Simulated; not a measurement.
# F12Ga2PtCa, r2SCAN: a self-consistent calculation at fixed positions

Program: an electronic-structure code (development build), plane waves with its own PAW datasets. The cell is a stack of two films. It was generated, and needn't be a real material.

## Input

Lengths are in Å, energies in eV and positions fractional. Keys for the starting density, mixing and convergence are left out.

```yaml
crystal:
  lattice:
    - [6.514975, 0.374045, -0.068599]
    - [1.599764, -4.322236, -0.141667]
    - [-0.086566, 0.226543, 8.704762]
  atoms:
    - { symbol: F, position: [0.020228, 0.239271, 0.125997] }
    - { symbol: F, position: [0.971014, 0.63701, 0.328497] }
    - { symbol: F, position: [0.031348, 0.728474, 0.039099] }
    - { symbol: F, position: [0.481773, 0.602798, 0.283865] }
    - { symbol: F, position: [0.521735, 0.194964, 0.077455] }
    - { symbol: F, position: [0.462632, 0.103163, 0.36823] }
    - { symbol: Ga, position: [0.249954, 0.421691, 0.206064] }
    - { symbol: Ga, position: [0.699827, 0.697129, 0.449484] }
    - { symbol: Pt, position: [0.169686, 0.61406, 0.644645] }
    - { symbol: F, position: [0.896273, 0.613756, 0.768444] }
    - { symbol: F, position: [0.982005, 0.005087, 0.600854] }
    - { symbol: F, position: [0.786312, 0.130588, 0.956176] }
    - { symbol: F, position: [0.439111, 0.614985, 0.528439] }
    - { symbol: F, position: [0.350475, 0.21582, 0.694513] }
    - { symbol: F, position: [0.285772, 0.715293, 0.818702] }
    - { symbol: Ca, position: [0.539761, 0.92368, 0.888119] }
kpoints:
  mp_grid: { grid: [3, 4, 2], shift: [0.0, 0.5, 0.5] }
magnetization:
  spin_polarized: false
scf:
  occupations: { method: fermi_dirac }
  lower_state_search: "off"
hamiltonian:
  pseudopotentials: { kind: paw }
  xc: r2scan
basis:
  ecutwfc: 500
```

## Result

- Free energy: -31648.9703 eV per cell, -1978.0606 eV per atom (its zero depends on the PAW datasets)
- Energy extrapolated to zero smearing: -31648.8271 eV per cell
- Valence electrons: 138
- k-points at the start of the run: 12
- Spin: not polarised

Electrons near each atom are the smooth valence density's integral over a sphere (radii in Å: F 0.96, Ga 1.40, Pt 1.40, Ca 1.40). The spheres may overlap, only waves up to 11 Å⁻¹ are summed, and the values aren't ionic charges.

| Atom | Electrons |
|---|---|
| F 1 | 6.58 |
| F 2 | 6.67 |
| F 3 | 6.52 |
| F 4 | 6.71 |
| F 5 | 6.72 |
| F 6 | 6.66 |
| Ga 7 | 11.75 |
| Ga 8 | 11.63 |
| Pt 9 | 17.36 |
| F 10 | 6.63 |
| F 11 | 6.70 |
| F 12 | 6.58 |
| F 13 | 6.71 |
| F 14 | 6.75 |
| F 15 | 6.83 |
| Ca 16 | 8.66 |

Long-wave Fourier components of the smooth valence density, as its integral over the cell times exp(-iG·r), in electrons:

| h k l | d, Å | Re | Im |
|---|---|---|---|
| 0 0 1 | 8.693 | -7.51 | 2.44 |
| 1 0 0 | 6.240 | -2.07 | -17.4 |
| 1 0 -1 | 5.074 | -0.76 | -3.80 |
| 1 0 1 | 5.065 | 9.81 | 11.2 |
| 0 1 0 | 4.402 | -17.5 | 19.1 |
| 0 0 2 | 4.347 | -5.31 | -8.54 |
| 1 1 0 | 4.226 | -11.7 | 28.0 |
| 0 1 -1 | 4.018 | 28.3 | -29.1 |
| 1 1 -1 | 3.885 | 5.42 | -1.93 |
| 0 1 1 | 3.842 | 0.14 | -11.4 |
| 1 1 1 | 3.722 | -1.67 | 16.0 |
| 1 0 -2 | 3.570 | 21.0 | 46.0 |
| 1 0 2 | 3.563 | -28.5 | 3.51 |
| 1 -1 0 | 3.185 | -4.65 | 8.48 |

This state isn't known to be the ground state.
